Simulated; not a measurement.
# YF5, r2SCAN: a self-consistent calculation at fixed positions

Program: an electronic-structure code (development build), plane waves with its own PAW datasets. The cell is a known structure type with other elements put in, at an estimated volume. It was generated, and needn't be a real material.

## Input

Lengths are in Å, energies in eV and positions fractional. Keys for the starting density, mixing and convergence are left out.

```yaml
crystal:
  lattice:
    - [0.0, 0.0, 4.464357]
    - [3.254886, -3.254886, 2.232178]
    - [3.254886, 3.254886, -2.232178]
  atoms:
    - { symbol: "Y", position: [0.0, 0.0, 0.0] }
    - { symbol: F, position: [0.113, 0.172, 0.398] }
    - { symbol: F, position: [0.285, 0.602, 0.172] }
    - { symbol: F, position: [0.887, 0.828, 0.602] }
    - { symbol: F, position: [0.715, 0.398, 0.828] }
    - { symbol: F, position: [0.5, 0.0, 0.0] }
kpoints:
  mp_grid: { grid: [5, 4, 4], shift: [0.0, 0.5, 0.5] }
magnetization:
  spin_polarized: false
scf:
  occupations: { method: fermi_dirac }
  lower_state_search: "off"
hamiltonian:
  pseudopotentials: { kind: paw }
  xc: r2scan
basis:
  ecutwfc: 500
```

## Result

- Free energy: -7907.5577 eV per cell, -1317.9263 eV per atom (its zero depends on the PAW datasets)
- Energy extrapolated to zero smearing: -7907.3366 eV per cell
- Valence electrons: 46
- k-points at the start of the run: 40
- Spin: not polarised

Electrons near each atom are the smooth valence density's integral over a sphere (radii in Å: Y 1.40, F 0.96). The spheres may overlap, only waves up to 11 Å⁻¹ are summed, and the values aren't ionic charges.

| Atom | Electrons |
|---|---|
| Y 1 | 9.50 |
| F 2 | 6.59 |
| F 3 | 6.59 |
| F 4 | 6.59 |
| F 5 | 6.59 |
| F 6 | 6.65 |

Long-wave Fourier components of the smooth valence density, as its integral over the cell times exp(-iG·r), in electrons:

| h k l | d, Å | Re | Im |
|---|---|---|---|
| 0 0 1 | 4.603 | 9.56 | 0.00 |
| 0 1 0 | 4.603 | 9.56 | 0.00 |
| 1 0 0 | 3.682 | 6.84 | 0.00 |
| 1 0 -1 | 3.682 | 6.84 | 0.00 |
| 1 1 0 | 3.682 | 6.84 | 0.00 |
| 1 1 -1 | 3.682 | 6.84 | 0.00 |
| 0 1 1 | 3.255 | 2.88 | 0.00 |
| 0 1 -1 | 3.255 | 2.88 | 0.00 |
| 1 0 1 | 2.439 | -19.3 | 0.00 |
| 1 0 -2 | 2.439 | 4.19 | 0.00 |
| 1 1 1 | 2.439 | 4.19 | 0.00 |
| 1 1 -2 | 2.439 | -19.3 | 0.00 |
| 1 2 0 | 2.439 | -19.3 | 0.00 |
| 1 2 -1 | 2.439 | 4.19 | 0.00 |

This state isn't known to be the ground state.
